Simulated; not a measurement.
# PdI2Pb2Br4, PBE: a self-consistent calculation at fixed positions

Program: an electronic-structure code (development build), plane waves with its own PAW datasets. The cell is a known structure type with other elements put in, at an estimated volume. It was generated, and needn't be a real material.

## Input

Lengths are in Å, energies in eV and positions fractional. Keys for the starting density, mixing and convergence are left out.

```yaml
crystal:
  lattice:
    - [-4.099834, 4.099834, 4.387512]
    - [4.099834, -4.099834, 4.387512]
    - [4.099834, 4.099834, -4.387512]
  atoms:
    - { symbol: Pd, position: [0.0, 0.0, 0.0] }
    - { symbol: I, position: [0.34815, 0.34815, 0.0] }
    - { symbol: I, position: [0.65185, 0.65185, 0.0] }
    - { symbol: Pb, position: [0.75, 0.25, 0.5] }
    - { symbol: Pb, position: [0.25, 0.75, 0.5] }
    - { symbol: Br, position: [0.20356, 0.20356, 0.40712] }
    - { symbol: Br, position: [0.20356, 0.79644, 0.0] }
    - { symbol: Br, position: [0.79644, 0.79644, 0.59288] }
    - { symbol: Br, position: [0.79644, 0.20356, 0.0] }
kpoints:
  mp_grid: { grid: [3, 3, 3], shift: [0.5, 0.5, 0.5] }
magnetization:
  spin_polarized: false
scf:
  occupations: { method: fermi_dirac }
  lower_state_search: "off"
hamiltonian:
  pseudopotentials: { kind: paw }
  xc: pbe
basis:
  ecutwfc: 420
```

## Result

- Free energy: -56945.5232 eV per cell, -6327.2804 eV per atom (its zero depends on the PAW datasets)
- Energy extrapolated to zero smearing: -56945.4309 eV per cell
- Valence electrons: 108
- k-points at the start of the run: 6
- Spin: not polarised

Electrons near each atom are the smooth valence density's integral over a sphere (radii in Å: Pd 1.40, I 1.40, Pb 1.40, Br 1.40). The spheres may overlap, only waves up to 11 Å⁻¹ are summed, and the values aren't ionic charges.

| Atom | Electrons |
|---|---|
| Pd 1 | 17.60 |
| I 2 | 15.09 |
| I 3 | 15.09 |
| Pb 4 | 11.68 |
| Pb 5 | 11.68 |
| Br 6 | 6.11 |
| Br 7 | 6.11 |
| Br 8 | 6.11 |
| Br 9 | 6.11 |

Long-wave Fourier components of the smooth valence density, as its integral over the cell times exp(-iG·r), in electrons:

| h k l | d, Å | Re | Im |
|---|---|---|---|
| 0 1 0 | 5.991 | 5.44 | 0.00 |
| 0 1 -1 | 5.991 | 5.44 | 0.00 |
| 1 0 0 | 5.991 | 5.44 | 0.00 |
| 1 0 -1 | 5.991 | 5.44 | 0.00 |
| 0 0 1 | 5.798 | 24.0 | 0.00 |
| 1 -1 0 | 5.798 | 24.0 | 0.00 |
| 1 1 -1 | 4.388 | 4.47 | 0.00 |
| 1 -1 1 | 4.100 | 43.5 | 0.00 |
| 1 -1 -1 | 4.100 | 43.5 | 0.00 |
| 0 2 -1 | 3.499 | 23.3 | 0.00 |
| 1 1 0 | 3.499 | 23.3 | 0.00 |
| 1 1 -2 | 3.499 | 23.3 | 0.00 |
| 2 0 -1 | 3.499 | 23.3 | 0.00 |
| 1 -2 0 | 3.384 | -3.53 | 0.00 |

This state isn't known to be the ground state.
